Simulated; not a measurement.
# N4H16F4, a composed functional: a self-consistent calculation at fixed positions

Program: an electronic-structure code (development build), plane waves with its own PAW datasets. The cell is disordered. It was generated, and needn't be a real material.

## Input

Lengths are in Å, energies in eV and positions fractional. Keys for the starting density, mixing and convergence are left out.

```yaml
crystal:
  lattice:
    - [6.018103, 1.16872, 0.227878]
    - [-1.280172, 5.69831, 1.388561]
    - [0.367669, 0.03572, 6.860995]
  atoms:
    - { symbol: "N", position: [0.566482, 0.479618, 0.627908] }
    - { symbol: "N", position: [0.156069, 0.609608, 0.151243] }
    - { symbol: "N", position: [0.778429, 0.094702, 0.782831] }
    - { symbol: "N", position: [0.795251, 0.405764, 0.024511] }
    - { symbol: H, position: [0.133071, 0.937394, 0.612349] }
    - { symbol: H, position: [0.650383, 0.867703, 0.579936] }
    - { symbol: H, position: [0.090025, 0.240793, 0.883344] }
    - { symbol: H, position: [0.668511, 0.205078, 0.459341] }
    - { symbol: H, position: [0.375672, 0.988275, 0.087281] }
    - { symbol: H, position: [0.502513, 0.492666, 0.232392] }
    - { symbol: H, position: [0.000218, 0.958781, 0.05353] }
    - { symbol: H, position: [0.914075, 0.02278, 0.43851] }
    - { symbol: H, position: [0.749748, 0.772468, 0.047517] }
    - { symbol: H, position: [0.34711, 0.101148, 0.718859] }
    - { symbol: H, position: [0.407811, 0.023628, 0.457782] }
    - { symbol: H, position: [0.387743, 0.292996, 0.928975] }
    - { symbol: H, position: [0.175772, 0.923096, 0.322584] }
    - { symbol: H, position: [0.045007, 0.31851, 0.429635] }
    - { symbol: H, position: [0.075017, 0.204571, 0.178422] }
    - { symbol: H, position: [0.401336, 0.715808, 0.377047] }
    - { symbol: F, position: [0.471395, 0.777331, 0.877834] }
    - { symbol: F, position: [0.183947, 0.587663, 0.753012] }
    - { symbol: F, position: [0.673392, 0.005887, 0.23231] }
    - { symbol: F, position: [0.946147, 0.651829, 0.48405] }
kpoints:
  mp_grid: { grid: [3, 3, 3], shift: [0.5, 0.0, 0.5] }
magnetization:
  spin_polarized: false
scf:
  occupations: { method: fermi_dirac, width: 0.065 }
  lower_state_search: "off"
hamiltonian:
  pseudopotentials: { kind: paw }
  xc: { exchange: { pbe: 0.69, b88: 0.31 }, correlation: pbesol }
basis:
  ecutwfc: 420
```

## Result

- Free energy: -4979.8701 eV per cell, -207.4946 eV per atom (its zero depends on the PAW datasets)
- Energy extrapolated to zero smearing: -4979.7633 eV per cell
- Valence electrons: 64
- k-points at the start of the run: 14
- Spin: not polarised

Electrons near each atom are the smooth valence density's integral over a sphere (radii in Å: N 1.02, H 0.66, F 0.96). The spheres may overlap, only waves up to 11 Å⁻¹ are summed, and the values aren't ionic charges.

| Atom | Electrons |
|---|---|
| N 1 | 3.98 |
| N 2 | 3.99 |
| N 3 | 4.01 |
| N 4 | 3.99 |
| H 5 | 0.36 |
| H 6 | 0.34 |
| H 7 | 0.36 |
| H 8 | 0.37 |
| H 9 | 0.35 |
| H 10 | 0.38 |
| H 11 | 0.38 |
| H 12 | 0.38 |
| H 13 | 0.33 |
| H 14 | 0.37 |
| H 15 | 0.41 |
| H 16 | 0.38 |
| H 17 | 0.40 |
| H 18 | 0.36 |
| H 19 | 0.39 |
| H 20 | 0.37 |
| F 21 | 6.46 |
| F 22 | 6.45 |
| F 23 | 6.50 |
| F 24 | 6.46 |

Long-wave Fourier components of the smooth valence density, as its integral over the cell times exp(-iG·r), in electrons:

| h k l | d, Å | Re | Im |
|---|---|---|---|
| 0 0 1 | 6.664 | 2.42 | 5.09 |
| 1 0 0 | 6.104 | -0.26 | 5.13 |
| 0 1 0 | 5.845 | -4.68 | 11.0 |
| 0 1 1 | 4.992 | -0.21 | -8.85 |
| 1 0 1 | 4.737 | 0.07 | -4.82 |
| 1 -1 0 | 4.312 | -14.9 | 8.83 |
| 1 0 -1 | 4.297 | -10.1 | 2.30 |
| 1 1 0 | 4.137 | 1.10 | 8.73 |
| 0 1 -1 | 3.970 | 4.54 | 5.01 |
| 1 1 1 | 3.938 | 6.52 | -0.20 |
| 1 -1 -1 | 3.795 | -1.92 | 9.49 |
| 1 -1 1 | 3.467 | -8.32 | 10.4 |
| 0 0 2 | 3.332 | -4.75 | 0.01 |
| 0 1 2 | 3.227 | -10.1 | 6.68 |

This state isn't known to be the ground state.
